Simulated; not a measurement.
# Pt4La2, a composed functional: a self-consistent calculation at fixed positions

Program: an electronic-structure code (development build), plane waves with its own PAW datasets. The cell is a known structure type with other elements put in, at an estimated volume. It was generated, and needn't be a real material.

## Input

Lengths are in Å, energies in eV and positions fractional. Keys for the starting density, mixing and convergence are left out.

```yaml
crystal:
  lattice:
    - [0.0, 3.919161, 3.919161]
    - [3.919161, 0.0, 3.919161]
    - [3.919161, 3.919161, 0.0]
  atoms:
    - { symbol: Pt, position: [0.625, 0.625, 0.625] }
    - { symbol: Pt, position: [0.125, 0.625, 0.625] }
    - { symbol: Pt, position: [0.625, 0.625, 0.125] }
    - { symbol: Pt, position: [0.625, 0.125, 0.625] }
    - { symbol: La, position: [0.0, 0.0, 0.0] }
    - { symbol: La, position: [0.25, 0.25, 0.25] }
kpoints:
  mp_grid: { grid: [4, 4, 4], shift: [0.0, 0.0, 0.0] }
magnetization:
  spin_polarized: false
scf:
  occupations: { method: gaussian, width: 0.0973 }
  lower_state_search: "off"
hamiltonian:
  pseudopotentials: { kind: paw }
  xc: { exchange: slater, correlation: none }
basis:
  ecutwfc: 420
```

## Result

- Free energy: -59950.0135 eV per cell, -9991.6689 eV per atom (its zero depends on the PAW datasets)
- Energy extrapolated to zero smearing: -59949.9979 eV per cell
- Valence electrons: 94
- k-points at the start of the run: 8
- Spin: not polarised

Electrons near each atom are the smooth valence density's integral over a sphere (radii in Å: Pt 1.40, La 1.40). The spheres may overlap, only waves up to 11 Å⁻¹ are summed, and the values aren't ionic charges.

| Atom | Electrons |
|---|---|
| Pt 1 | 17.01 |
| Pt 2 | 17.01 |
| Pt 3 | 17.01 |
| Pt 4 | 17.01 |
| La 5 | 8.26 |
| La 6 | 8.26 |

Long-wave Fourier components of the smooth valence density, as its integral over the cell times exp(-iG·r), in electrons:

| h k l | d, Å | Re | Im |
|---|---|---|---|
| 0 0 1 | 4.526 | -13.4 | 13.4 |
| 0 1 0 | 4.526 | -13.4 | 13.4 |
| 1 0 0 | 4.526 | -13.4 | 13.4 |
| 1 1 1 | 4.526 | -13.4 | -13.4 |
| 1 2 1 | 2.771 | 6.69 | 0.00 |
| 2 1 1 | 2.771 | 6.69 | 0.00 |
| 0 1 -1 | 2.771 | 6.69 | 0.00 |
| 1 0 -1 | 2.771 | 6.69 | 0.00 |
| 1 1 2 | 2.771 | 6.69 | 0.00 |
| 1 -1 0 | 2.771 | 6.69 | 0.00 |
| 0 1 2 | 2.363 | 14.0 | 14.0 |
| 0 2 1 | 2.363 | 14.0 | 14.0 |
| 1 0 2 | 2.363 | 14.0 | 14.0 |
| 1 1 -1 | 2.363 | 14.0 | -14.0 |

This state isn't known to be the ground state.
